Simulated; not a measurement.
# S5In2Zn2, a composed functional: a self-consistent calculation at fixed positions

Program: an electronic-structure code (development build), plane waves with its own PAW datasets. The cell is strained, with displaced atoms. It was generated, and needn't be a real material.

## Input

Lengths are in Å, energies in eV and positions fractional. Keys for the starting density, mixing and convergence are left out.

```yaml
crystal:
  lattice:
    - [3.887659, 0.118637, -0.017349]
    - [-1.841087, 3.152854, -0.054444]
    - [-1.979082, 0.719434, 15.745075]
  atoms:
    - { symbol: S, position: [0.720662, 0.480768, 0.803068] }
    - { symbol: S, position: [0.434176, 0.583007, 0.407258] }
    - { symbol: S, position: [0.691847, 0.283737, 0.257596] }
    - { symbol: S, position: [0.029812, 0.917406, 0.005692] }
    - { symbol: S, position: [0.796107, 0.108389, 0.600227] }
    - { symbol: In, position: [0.081378, 0.888377, 0.312207] }
    - { symbol: In, position: [0.932233, 0.092433, 0.742289] }
    - { symbol: Zn, position: [0.675845, 0.370692, 0.069607] }
    - { symbol: Zn, position: [0.507401, 0.44574, 0.576219] }
kpoints:
  mp_grid: { grid: [3, 3, 1], shift: [0, 0, 0] }
magnetization:
  spin_polarized: false
scf:
  occupations: { method: fermi_dirac, width: 0.0216 }
hamiltonian:
  pseudopotentials: { kind: paw }
  xc:
    exchange: pbe
    correlation: pbe
    exx: { coeff: 0.48, omega: 0.149 }
basis:
  ecutwfc: 420
```

## Result

The hybrid ran on the mesh above. Its free energy and density were then corrected to a 5×6×2 mesh, by adding the change that a PBE run showed between the two meshes.

- Free energy: -22366.0686 eV per cell, -2485.1187 eV per atom (its zero depends on the PAW datasets)
- Valence electrons: 80
- k-points at the start of the run: 5
- Spin: not polarised

Electrons near each atom are the smooth valence density's integral over a sphere (radii in Å: S 1.32, In 1.40, Zn 1.40). The spheres may overlap, only waves up to 11 Å⁻¹ are summed, and the values aren't ionic charges.

| Atom | Electrons |
|---|---|
| S 1 | 5.61 |
| S 2 | 5.39 |
| S 3 | 5.69 |
| S 4 | 5.45 |
| S 5 | 5.83 |
| In 6 | 11.77 |
| In 7 | 11.96 |
| Zn 8 | 11.25 |
| Zn 9 | 11.68 |

Long-wave Fourier components of the smooth valence density, as its integral over the cell times exp(-iG·r), in electrons:

| h k l | d, Å | Re | Im |
|---|---|---|---|
| 0 0 1 | 15.748 | -7.26 | 0.92 |
| 0 0 2 | 7.874 | -6.46 | -7.12 |
| 0 0 3 | 5.250 | 16.3 | -4.81 |
| 0 0 4 | 3.937 | 6.96 | -29.6 |
| 1 0 0 | 3.401 | 1.29 | 15.2 |
| 1 0 -1 | 3.394 | 12.6 | 5.98 |
| 1 0 1 | 3.259 | -0.54 | 7.88 |
| 1 0 -2 | 3.240 | -27.3 | -11.1 |
| 1 -1 -1 | 3.222 | 5.53 | -16.7 |
| 1 -1 0 | 3.209 | 12.7 | -13.6 |
| 0 1 0 | 3.207 | -2.79 | -10.6 |
| 0 1 1 | 3.161 | 8.25 | -2.77 |
| 0 0 5 | 3.150 | 2.89 | 5.00 |
| 0 1 -1 | 3.124 | -5.83 | -3.25 |

This state isn't known to be the ground state.
